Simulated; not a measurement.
# V3Co4Si4, a composed functional: a self-consistent calculation at fixed positions

Program: an electronic-structure code (development build), plane waves with its own PAW datasets. The cell is a crystal's, with a point defect. It was generated, and needn't be a real material.

## Input

Lengths are in Å, energies in eV and positions fractional. Keys for the starting density, mixing and convergence are left out.

```yaml
crystal:
  lattice:
    - [5.957751, 0.014698, -0.01378]
    - [0.008879, 3.587306, -0.004365]
    - [-0.015868, -0.00832, 6.820991]
  atoms:
    - { symbol: V, position: [0.029295, 0.230987, 0.813419] }
    - { symbol: V, position: [0.47632, 0.746489, 0.319773] }
    - { symbol: V, position: [0.978635, 0.758973, 0.183964] }
    - { symbol: Co, position: [0.151061, 0.262109, 0.446031] }
    - { symbol: Co, position: [0.363939, 0.763564, 0.945911] }
    - { symbol: Co, position: [0.645319, 0.272952, 0.071863] }
    - { symbol: Co, position: [0.850965, 0.727542, 0.549378] }
    - { symbol: Si, position: [0.260882, 0.222835, 0.130043] }
    - { symbol: Si, position: [0.233413, 0.75654, 0.628433] }
    - { symbol: Si, position: [0.779992, 0.252926, 0.373018] }
    - { symbol: Si, position: [0.729459, 0.760393, 0.8722] }
kpoints:
  mp_grid: { grid: [3, 5, 3], shift: [0.5, 0.5, 0.5] }
magnetization:
  spin_polarized: false
scf:
  occupations: { method: fermi_dirac }
  lower_state_search: "off"
hamiltonian:
  pseudopotentials: { kind: paw }
  xc:
    exchange: { pbe: { weight: 1.0, kappa: 0.889, mu: 0.2335 } }
    correlation: { pbe: { weight: 1.0, beta: 0.0775 } }
basis:
  ecutwfc: 420
```

## Result

- Free energy: -31824.1708 eV per cell, -2893.1064 eV per atom (its zero depends on the PAW datasets)
- Energy extrapolated to zero smearing: -31823.9732 eV per cell
- Valence electrons: 123
- k-points at the start of the run: 23
- Spin: not polarised

Electrons near each atom are the smooth valence density's integral over a sphere (radii in Å: V 1.40, Co 1.39, Si 1.40). The spheres may overlap, only waves up to 11 Å⁻¹ are summed, and the values aren't ionic charges.

| Atom | Electrons |
|---|---|
| V 1 | 12.26 |
| V 2 | 12.28 |
| V 3 | 12.36 |
| Co 4 | 17.35 |
| Co 5 | 17.22 |
| Co 6 | 17.26 |
| Co 7 | 17.29 |
| Si 8 | 4.20 |
| Si 9 | 3.92 |
| Si 10 | 4.26 |
| Si 11 | 3.82 |

Long-wave Fourier components of the smooth valence density, as its integral over the cell times exp(-iG·r), in electrons:

| h k l | d, Å | Re | Im |
|---|---|---|---|
| 0 0 1 | 6.821 | 3.44 | -12.6 |
| 1 0 0 | 5.958 | 10.0 | -1.85 |
| 1 0 -1 | 4.497 | -24.7 | -9.06 |
| 1 0 1 | 4.477 | -19.1 | 10.0 |
| 0 1 0 | 3.587 | -1.88 | 9.32 |
| 0 0 2 | 3.410 | 21.6 | 5.21 |
| 0 1 -1 | 3.178 | 1.02 | -4.44 |
| 0 1 1 | 3.172 | 4.89 | -1.24 |
| 1 1 0 | 3.080 | -1.92 | -12.2 |
| 1 -1 0 | 3.067 | 2.77 | 5.57 |
| 2 0 0 | 2.979 | 6.73 | 2.08 |
| 1 0 -2 | 2.966 | -30.0 | 5.51 |
| 1 0 2 | 2.954 | 19.4 | -5.09 |
| 1 1 -1 | 2.812 | 25.4 | 3.66 |

This state isn't known to be the ground state.
